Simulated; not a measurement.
# DyClO4Sb2, a composed functional: a self-consistent calculation at fixed positions

Program: an electronic-structure code (development build), plane waves with its own PAW datasets. The cell is a slab in vacuum. It was generated, and needn't be a real material.

## Input

Lengths are in Å, energies in eV and positions fractional. Keys for the starting density, mixing and convergence are left out.

```yaml
crystal:
  lattice:
    - [4.001842, 0.0, 0.0]
    - [0.308353, -3.676791, 0.0]
    - [0.0, 0.0, 24.36196626]
  atoms:
    - { symbol: Dy, position: [0.97892, 0.917245, 0.65109549], spin: 5.0 }
    - { symbol: Cl, position: [0.976732, 0.94988, 0.46945244] }
    - { symbol: O, position: [0.062201, 0.380571, 0.59620374] }
    - { symbol: O, position: [0.440838, 0.933851, 0.58991032] }
    - { symbol: O, position: [0.018352, 0.406422, 0.34890451] }
    - { symbol: O, position: [0.502694, 0.994522, 0.35490698] }
    - { symbol: Sb, position: [0.499145, 0.441785, 0.55210143] }
    - { symbol: Sb, position: [0.522341, 0.435974, 0.39078174] }
kpoints:
  mp_grid: { grid: [5, 5, 1], shift: [0.0, 0.0, 0.0] }
magnetization:
  spin_polarized: true
scf:
  occupations: { method: methfessel_paxton, width: 0.155 }
hamiltonian:
  pseudopotentials: { kind: paw }
  xc: { exchange: b88, correlation: lda }
efield:
  axis: 3
  dipole_correction: true
basis:
  ecutwfc: 420
```

## Result

- Free energy: -27244.1956 eV per cell, -3405.5245 eV per atom (its zero depends on the PAW datasets)
- Energy extrapolated to zero smearing: -27244.1934 eV per cell
- Valence electrons: 81
- k-points at the start of the run: 13
- Spin: collinear
- Total spin moment of the cell: about 5.8 μB

Electrons near each atom are the smooth valence density's integral over a sphere (radii in Å: Dy 1.40, Cl 1.28, O 0.95, Sb 1.40). The spheres may overlap, only waves up to 11 Å⁻¹ are summed, and the values aren't ionic charges. The spin moments are the program's own, from other spheres that don't overlap.

| Atom | Electrons | Spin moment, μB |
|---|---|---|
| Dy 1 | 17.88 | 4.32 |
| Cl 2 | 6.21 | 0.03 |
| O 3 | 5.75 | 0.00 |
| O 4 | 5.78 | 0.01 |
| O 5 | 5.41 | 0.71 |
| O 6 | 5.66 | 0.33 |
| Sb 7 | 13.10 | 0.00 |
| Sb 8 | 13.21 | 0.01 |

Long-wave Fourier components of the smooth valence density, as the integral over the cell of the density times exp(-iG·r), in electrons:

| h k l | d, Å | Re | Im |
|---|---|---|---|
| 0 0 1 | 24.362 | -60.9 | 7.09 |
| 0 0 2 | 12.181 | 15.5 | -9.89 |
| 0 0 3 | 8.121 | 23.9 | 8.64 |
| 0 0 4 | 6.090 | -34.9 | -6.93 |
| 0 0 5 | 4.872 | 19.5 | 7.24 |
| 0 0 6 | 4.060 | 2.51 | -8.56 |
| 1 0 0 | 3.988 | -1.55 | -0.25 |
| 1 0 1 | 3.936 | 6.30 | 14.8 |
| 1 0 -1 | 3.936 | 3.88 | -13.7 |
| 1 0 2 | 3.790 | -14.2 | -17.0 |
| 1 0 -2 | 3.790 | -8.40 | 15.0 |
| 0 1 0 | 3.677 | -0.18 | -2.97 |
| 0 1 1 | 3.636 | -4.87 | 15.3 |
| 0 1 -1 | 3.636 | 11.2 | -8.26 |

This state isn't known to be the ground state. An open f shell has many self-consistent states, and a run often ends in a higher one.
